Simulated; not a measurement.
# Cu2Sn2, HSE06: a self-consistent calculation at fixed positions

Program: an electronic-structure code (development build), plane waves with its own PAW datasets. The cell is a known structure type with other elements put in, at an estimated volume. It was generated, and needn't be a real material.

## Input

Lengths are in Å, energies in eV and positions fractional. Keys for the starting density, mixing and convergence are left out.

```yaml
crystal:
  lattice:
    - [1.954113, 3.384618, 0.0]
    - [-1.954113, 3.384618, 0.0]
    - [0.0, 0.0, 5.995071]
  atoms:
    - { symbol: Cu, position: [0.0, 0.0, 0.0] }
    - { symbol: Cu, position: [0.0, 0.0, 0.5] }
    - { symbol: Sn, position: [0.33333, 0.33334, 0.25] }
    - { symbol: Sn, position: [0.66666, 0.66667, 0.75] }
kpoints:
  mp_grid: { grid: [3, 3, 2], shift: [0, 0, 0] }
magnetization:
  spin_polarized: false
scf:
  occupations: { method: fermi_dirac }
hamiltonian:
  pseudopotentials: { kind: paw }
  xc: hse06
basis:
  ecutwfc: 420
```

## Result

The hybrid ran on the mesh above. Its free energy and density were then corrected to a 5×5×3 mesh, by adding the change that a PBE run showed between the two meshes.

- Free energy: -25304.5921 eV per cell, -6326.1480 eV per atom (its zero depends on the PAW datasets)
- Valence electrons: 66
- k-points at the start of the run: 6
- Spin: not polarised

Electrons near each atom are the smooth valence density's integral over a sphere (radii in Å: Cu 1.40, Sn 1.40). The spheres may overlap, only waves up to 11 Å⁻¹ are summed, and the values aren't ionic charges.

| Atom | Electrons |
|---|---|
| Cu 1 | 18.57 |
| Cu 2 | 18.57 |
| Sn 3 | 12.21 |
| Sn 4 | 12.21 |

Long-wave Fourier components of the smooth valence density, as its integral over the cell times exp(-iG·r), in electrons:

| h k l | d, Å | Re | Im |
|---|---|---|---|
| 1 1 0 | 3.385 | 21.7 | 0.00 |
| 0 1 0 | 3.385 | 21.7 | 0.00 |
| 1 0 0 | 3.385 | 21.7 | 0.00 |
| 0 0 2 | 2.998 | 13.0 | 0.00 |
| 1 1 1 | 2.947 | 13.8 | 0.00 |
| 1 1 -1 | 2.947 | -13.8 | 0.00 |
| 0 1 1 | 2.947 | -13.8 | 0.00 |
| 0 1 -1 | 2.947 | 13.8 | 0.00 |
| 1 0 1 | 2.947 | -13.8 | 0.00 |
| 1 0 -1 | 2.947 | 13.8 | 0.00 |
| 0 1 2 | 2.244 | 30.8 | 0.00 |
| 0 1 -2 | 2.244 | 30.8 | 0.00 |
| 1 0 2 | 2.244 | 30.8 | 0.00 |
| 1 0 -2 | 2.244 | 30.8 | 0.00 |

This state isn't known to be the ground state.
